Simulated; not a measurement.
# Al2ZrTe4, r2SCAN: a self-consistent calculation at fixed positions

Program: an electronic-structure code (development build), plane waves with its own PAW datasets. The cell is a known structure type with other elements put in, at an estimated volume. It was generated, and needn't be a real material.

## Input

Lengths are in Å, energies in eV and positions fractional. Keys for the starting density, mixing and convergence are left out.

```yaml
crystal:
  lattice:
    - [0.0, 5.939936, 0.0]
    - [5.939936, 0.0, 0.0]
    - [2.969968, 2.969968, -6.049377]
  atoms:
    - { symbol: Al, position: [0.5, 0.5, 0.0] }
    - { symbol: Zr, position: [0.0, 0.0, 0.0] }
    - { symbol: Al, position: [0.75, 0.25, 0.5] }
    - { symbol: Te, position: [0.375, 0.375, 0.75] }
    - { symbol: Te, position: [0.625, 0.125, 0.25] }
    - { symbol: Te, position: [0.875, 0.875, 0.75] }
    - { symbol: Te, position: [0.125, 0.625, 0.25] }
kpoints:
  mp_grid: { grid: [4, 4, 3], shift: [0.0, 0.0, 0.0] }
magnetization:
  spin_polarized: false
scf:
  occupations: { method: fermi_dirac, width: 0.134 }
  lower_state_search: "off"
hamiltonian:
  pseudopotentials: { kind: paw }
  xc: r2scan
basis:
  ecutwfc: 500
```

## Result

- Free energy: -33256.9185 eV per cell, -4750.9884 eV per atom (its zero depends on the PAW datasets)
- Energy extrapolated to zero smearing: -33256.7929 eV per cell
- Valence electrons: 82
- k-points at the start of the run: 26
- Spin: not polarised

Electrons near each atom are the smooth valence density's integral over a sphere (radii in Å: Al 1.40, Zr 1.40, Te 1.40). The spheres may overlap, only waves up to 11 Å⁻¹ are summed, and the values aren't ionic charges.

| Atom | Electrons |
|---|---|
| Al 1 | 2.16 |
| Zr 2 | 10.40 |
| Al 3 | 2.15 |
| Te 4 | 14.35 |
| Te 5 | 14.35 |
| Te 6 | 14.35 |
| Te 7 | 14.35 |

Long-wave Fourier components of the smooth valence density, as its integral over the cell times exp(-iG·r), in electrons:

| h k l | d, Å | Re | Im |
|---|---|---|---|
| 0 0 1 | 6.049 | 9.77 | 0.00 |
| 0 1 0 | 5.332 | 7.59 | -1.66 |
| 0 1 1 | 5.332 | 7.59 | 1.65 |
| 1 0 0 | 5.332 | 7.59 | 1.66 |
| 1 0 1 | 5.332 | 7.59 | -1.65 |
| 1 1 1 | 4.200 | 8.02 | 0.00 |
| 1 -1 0 | 4.200 | 8.02 | 0.00 |
| 1 1 0 | 3.450 | 8.38 | 42.2 |
| 1 1 2 | 3.450 | 8.38 | -42.2 |
| 1 -1 1 | 3.450 | 8.37 | 42.2 |
| 1 -1 -1 | 3.450 | 8.37 | -42.2 |
| 0 1 2 | 3.337 | 5.99 | -0.57 |
| 0 1 -1 | 3.337 | 5.99 | 0.57 |
| 1 0 2 | 3.337 | 5.99 | 0.57 |

This state isn't known to be the ground state.
